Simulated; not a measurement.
# Ce2Cr2Ge6, a composed functional: a self-consistent calculation at fixed positions

Program: an electronic-structure code (development build), plane waves with its own PAW datasets. The cell is a slab in vacuum. It was generated, and needn't be a real material.

## Input

Lengths are in Å, energies in eV and positions fractional. Keys for the starting density, mixing and convergence are left out.

```yaml
crystal:
  lattice:
    - [5.978702, 0.0, 0.0]
    - [-3.100387, -5.539669, 0.0]
    - [0.0, 0.0, 21.34021056]
  atoms:
    - { symbol: Ce, position: [0.591748, 0.285353, 0.59678916] }
    - { symbol: Ce, position: [0.304305, 0.641771, 0.46493578] }
    - { symbol: Cr, position: [0.018047, 0.007165, 0.3983091] }
    - { symbol: Cr, position: [0.943275, 0.961609, 0.53664038] }
    - { symbol: Ge, position: [0.352893, 0.171012, 0.46384157] }
    - { symbol: Ge, position: [0.101019, 0.754721, 0.59863105] }
    - { symbol: Ge, position: [0.794273, 0.625976, 0.46080719] }
    - { symbol: Ge, position: [0.542688, 0.768591, 0.60104879] }
    - { symbol: Ge, position: [0.782337, 0.17733, 0.4632031] }
    - { symbol: Ge, position: [0.094521, 0.336199, 0.6016909] }
kpoints:
  mp_grid: { grid: [4, 3, 1], shift: [0.5, 0.0, 0.0] }
magnetization:
  spin_polarized: false
scf:
  occupations: { method: cold, width: 0.0227 }
  lower_state_search: "off"
hamiltonian:
  pseudopotentials: { kind: paw }
  xc:
    exchange: { pbe: { weight: 1.0, kappa: 0.682, mu: 0.2491 } }
    correlation: pbe
efield:
  axis: 3
  dipole_correction: true
  amplitude: -0.266
basis:
  ecutwfc: 420
```

## Result

- Free energy: -45809.3221 eV per cell, -4580.9322 eV per atom (its zero depends on the PAW datasets)
- Energy extrapolated to zero smearing: -45809.3214 eV per cell
- Valence electrons: 136
- k-points at the start of the run: 6
- Spin: not polarised

Electrons near each atom are the smooth valence density's integral over a sphere (radii in Å: Ce 1.40, Cr 1.40, Ge 1.40). The spheres may overlap, only waves up to 11 Å⁻¹ are summed, and the values aren't ionic charges.

| Atom | Electrons |
|---|---|
| Ce 1 | 9.36 |
| Ce 2 | 9.35 |
| Cr 3 | 13.24 |
| Cr 4 | 13.53 |
| Ge 5 | 13.17 |
| Ge 6 | 13.01 |
| Ge 7 | 13.00 |
| Ge 8 | 12.91 |
| Ge 9 | 12.99 |
| Ge 10 | 12.94 |

Long-wave Fourier components of the smooth valence density, as its integral over the cell times exp(-iG·r), in electrons:

| h k l | d, Å | Re | Im |
|---|---|---|---|
| 0 0 1 | 21.340 | -120 | 14.0 |
| 0 0 2 | 10.670 | 78.2 | -19.0 |
| 0 0 3 | 7.113 | -28.4 | 11.2 |
| 0 1 0 | 5.540 | 14.7 | 1.61 |
| 0 1 1 | 5.362 | -19.2 | -8.11 |
| 0 1 -1 | 5.362 | -7.57 | 6.82 |
| 0 0 4 | 5.335 | -11.9 | 6.58 |
| 1 -1 0 | 5.305 | 13.7 | -0.10 |
| 1 0 0 | 5.217 | 20.1 | 2.63 |
| 1 -1 1 | 5.149 | -19.3 | -6.64 |
| 1 -1 -1 | 5.149 | -5.51 | 9.20 |
| 1 0 1 | 5.068 | -13.4 | -6.48 |
| 1 0 -1 | 5.068 | -21.0 | -1.15 |
| 0 1 2 | 4.917 | 19.9 | 8.86 |

This state isn't known to be the ground state.
